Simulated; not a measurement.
# Zr2Se2Ge2, PBEsol: a self-consistent calculation at fixed positions

Program: an electronic-structure code (development build), plane waves with its own PAW datasets. The cell is a known structure type with other elements put in, at an estimated volume. It was generated, and needn't be a real material.

## Input

Lengths are in Å, energies in eV and positions fractional. Keys for the starting density, mixing and convergence are left out.

```yaml
crystal:
  lattice:
    - [3.686247, 0.0, 0.0]
    - [0.0, 3.686247, 0.0]
    - [0.0, 0.0, 8.152238]
  atoms:
    - { symbol: Zr, position: [0.0, 0.5, 0.276] }
    - { symbol: Zr, position: [0.5, 0.0, 0.724] }
    - { symbol: Se, position: [0.0, 0.5, 0.622] }
    - { symbol: Se, position: [0.5, 0.0, 0.378] }
    - { symbol: Ge, position: [0.0, 0.0, 0.0] }
    - { symbol: Ge, position: [0.5, 0.5, 0.0] }
kpoints:
  mp_grid: { grid: [5, 5, 3], shift: [0.0, 0.0, 0.5] }
magnetization:
  spin_polarized: false
scf:
  occupations: { method: fermi_dirac }
  lower_state_search: "off"
hamiltonian:
  pseudopotentials: { kind: paw }
  xc: pbesol
basis:
  ecutwfc: 420
```

## Result

- Free energy: -27619.3701 eV per cell, -4603.2283 eV per atom (its zero depends on the PAW datasets)
- Energy extrapolated to zero smearing: -27619.3311 eV per cell
- Valence electrons: 84
- k-points at the start of the run: 12
- Spin: not polarised

Electrons near each atom are the smooth valence density's integral over a sphere (radii in Å: Zr 1.40, Se 1.40, Ge 1.40). The spheres may overlap, only waves up to 11 Å⁻¹ are summed, and the values aren't ionic charges.

| Atom | Electrons |
|---|---|
| Zr 1 | 10.06 |
| Zr 2 | 10.06 |
| Se 3 | 15.24 |
| Se 4 | 15.24 |
| Ge 5 | 13.19 |
| Ge 6 | 13.19 |

Long-wave Fourier components of the smooth valence density, as its integral over the cell times exp(-iG·r), in electrons:

| h k l | d, Å | Re | Im |
|---|---|---|---|
| 0 0 1 | 8.152 | 1.20 | 0.00 |
| 0 0 2 | 4.076 | 8.42 | 0.00 |
| 0 1 1 | 3.359 | 0.00 | -3.01 |
| 0 1 -1 | 3.359 | 0.00 | 3.01 |
| 1 0 1 | 3.359 | 0.00 | 3.01 |
| 1 0 -1 | 3.359 | 0.00 | -3.01 |
| 0 1 2 | 2.734 | 0.00 | 17.1 |
| 0 1 -2 | 2.734 | 0.00 | -17.1 |
| 1 0 2 | 2.734 | 0.00 | -17.1 |
| 1 0 -2 | 2.734 | 0.00 | 17.1 |
| 0 0 3 | 2.717 | 36.5 | 0.00 |
| 1 1 0 | 2.607 | -11.8 | 0.00 |
| 1 -1 0 | 2.607 | -11.8 | 0.00 |
| 1 1 1 | 2.483 | 32.4 | 0.00 |

This state isn't known to be the ground state.
